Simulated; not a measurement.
# Pt2O4, RPBE: a self-consistent calculation at fixed positions

Program: an electronic-structure code (development build), plane waves with its own PAW datasets. The cell is disordered. It was generated, and needn't be a real material.

## Input

Lengths are in Å, energies in eV and positions fractional. Keys for the starting density, mixing and convergence are left out.

```yaml
crystal:
  lattice:
    - [4.353391, -0.324233, -0.257679]
    - [-0.351399, 3.935758, 0.388624]
    - [0.376187, -0.776129, 3.863011]
  atoms:
    - { symbol: Pt, position: [0.322667, 0.104945, 0.351404] }
    - { symbol: Pt, position: [0.110245, 0.509795, 0.916255] }
    - { symbol: O, position: [0.52883, 0.687861, 0.579444] }
    - { symbol: O, position: [0.917356, 0.662581, 0.441397] }
    - { symbol: O, position: [0.587982, 0.326817, 0.838926] }
    - { symbol: O, position: [0.840856, 0.951778, 0.8325] }
kpoints:
  mp_grid: { grid: [4, 5, 5], shift: [0.0, 0.5, 0.5] }
magnetization:
  spin_polarized: false
scf:
  occupations: { method: cold, width: 0.1506 }
  lower_state_search: "off"
hamiltonian:
  pseudopotentials: { kind: paw }
  xc: rpbe
basis:
  ecutwfc: 420
```

## Result

- Free energy: -27332.9705 eV per cell, -4555.4951 eV per atom (its zero depends on the PAW datasets)
- Energy extrapolated to zero smearing: -27332.9715 eV per cell
- Valence electrons: 60
- k-points at the start of the run: 51
- Spin: not polarised

Electrons near each atom are the smooth valence density's integral over a sphere (radii in Å: Pt 1.40, O 0.95). The spheres may overlap, only waves up to 11 Å⁻¹ are summed, and the values aren't ionic charges.

| Atom | Electrons |
|---|---|
| Pt 1 | 16.66 |
| Pt 2 | 16.77 |
| O 3 | 5.40 |
| O 4 | 5.42 |
| O 5 | 5.40 |
| O 6 | 5.37 |

Long-wave Fourier components of the smooth valence density, as the integral over the cell of the density times exp(-iG·r), in electrons:

| h k l | d, Å | Re | Im |
|---|---|---|---|
| 1 0 0 | 4.309 | 2.37 | -10.8 |
| 0 0 1 | 3.933 | -0.27 | 4.95 |
| 0 1 0 | 3.895 | -4.63 | -1.43 |
| 1 -1 0 | 3.157 | -1.44 | -6.63 |
| 1 0 1 | 2.956 | 0.33 | 3.61 |
| 0 1 -1 | 2.917 | -5.64 | 6.38 |
| 1 0 -1 | 2.856 | 17.5 | -3.13 |
| 1 1 0 | 2.680 | -13.8 | 6.21 |
| 0 1 1 | 2.639 | -12.0 | -12.5 |
| 1 -1 1 | 2.600 | -19.8 | 8.13 |
| 1 -1 -1 | 2.343 | 3.52 | 10.5 |
| 1 1 -1 | 2.265 | 10.9 | 3.11 |
| 1 1 1 | 2.167 | -3.88 | 17.1 |
| 2 0 0 | 2.154 | 1.64 | 0.26 |

This state isn't known to be the ground state.
